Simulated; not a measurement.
# Pb4Br8, r2SCAN: a self-consistent calculation at fixed positions

Program: an electronic-structure code (development build), plane waves with its own PAW datasets. The cell is strained, with displaced atoms. It was generated, and needn't be a real material.

## Input

Lengths are in Å, energies in eV and positions fractional. Keys for the starting density, mixing and convergence are left out.

```yaml
crystal:
  lattice:
    - [9.286048, 0.065291, 0.03354]
    - [0.055649, 8.069672, 0.108893]
    - [0.01689, 0.064339, 4.648046]
  atoms:
    - { symbol: Pb, position: [0.08303, 0.272205, 0.21273] }
    - { symbol: Pb, position: [0.923079, 0.703209, 0.752887] }
    - { symbol: Pb, position: [0.558017, 0.236562, 0.862182] }
    - { symbol: Pb, position: [0.399373, 0.79172, 0.24409] }
    - { symbol: Br, position: [0.06576, 0.897394, 0.239235] }
    - { symbol: Br, position: [0.91591, 0.207705, 0.724949] }
    - { symbol: Br, position: [0.580919, 0.652336, 0.744691] }
    - { symbol: Br, position: [0.426403, 0.411171, 0.179409] }
    - { symbol: Br, position: [0.846426, 0.530368, 0.294245] }
    - { symbol: Br, position: [0.150952, 0.553982, 0.830708] }
    - { symbol: Br, position: [0.314017, 0.039092, 0.67719] }
    - { symbol: Br, position: [0.601122, 0.999243, 0.331817] }
kpoints:
  mp_grid: { grid: [2, 3, 4], shift: [0.5, 0.5, 0.5] }
magnetization:
  spin_polarized: false
scf:
  occupations: { method: fermi_dirac }
  lower_state_search: "off"
hamiltonian:
  pseudopotentials: { kind: paw }
  xc: r2scan
basis:
  ecutwfc: 500
```

## Result

- Free energy: -70035.2081 eV per cell, -5836.2673 eV per atom (its zero depends on the PAW datasets)
- Energy extrapolated to zero smearing: -70035.2081 eV per cell
- Valence electrons: 112
- k-points at the start of the run: 12
- Spin: not polarised

Electrons near each atom are the smooth valence density's integral over a sphere (radii in Å: Pb 1.40, Br 1.40). The spheres may overlap, only waves up to 11 Å⁻¹ are summed, and the values aren't ionic charges.

| Atom | Electrons |
|---|---|
| Pb 1 | 11.82 |
| Pb 2 | 12.02 |
| Pb 3 | 11.99 |
| Pb 4 | 11.87 |
| Br 5 | 6.13 |
| Br 6 | 6.14 |
| Br 7 | 6.13 |
| Br 8 | 6.30 |
| Br 9 | 6.18 |
| Br 10 | 6.26 |
| Br 11 | 6.12 |
| Br 12 | 6.21 |

Long-wave Fourier components of the smooth valence density, as the integral over the cell of the density times exp(-iG·r), in electrons:

| h k l | d, Å | Re | Im |
|---|---|---|---|
| 1 0 0 | 9.285 | -0.02 | -4.50 |
| 0 1 0 | 8.067 | -2.97 | 0.59 |
| 1 1 0 | 6.132 | -8.31 | -3.73 |
| 1 -1 0 | 6.048 | -7.69 | -5.56 |
| 0 0 1 | 4.647 | 7.56 | -1.90 |
| 2 0 0 | 4.643 | 27.8 | 1.70 |
| 1 0 1 | 4.167 | -15.7 | -0.56 |
| 1 0 -1 | 4.144 | 10.0 | -4.76 |
| 0 1 1 | 4.075 | -6.22 | -11.4 |
| 2 1 0 | 4.048 | -19.2 | -6.60 |
| 0 2 0 | 4.033 | -21.1 | -4.02 |
| 2 -1 0 | 4.000 | 18.3 | 0.81 |
| 0 1 -1 | 3.980 | -5.67 | -2.74 |
| 1 1 1 | 3.749 | -14.6 | 6.38 |

This state isn't known to be the ground state.
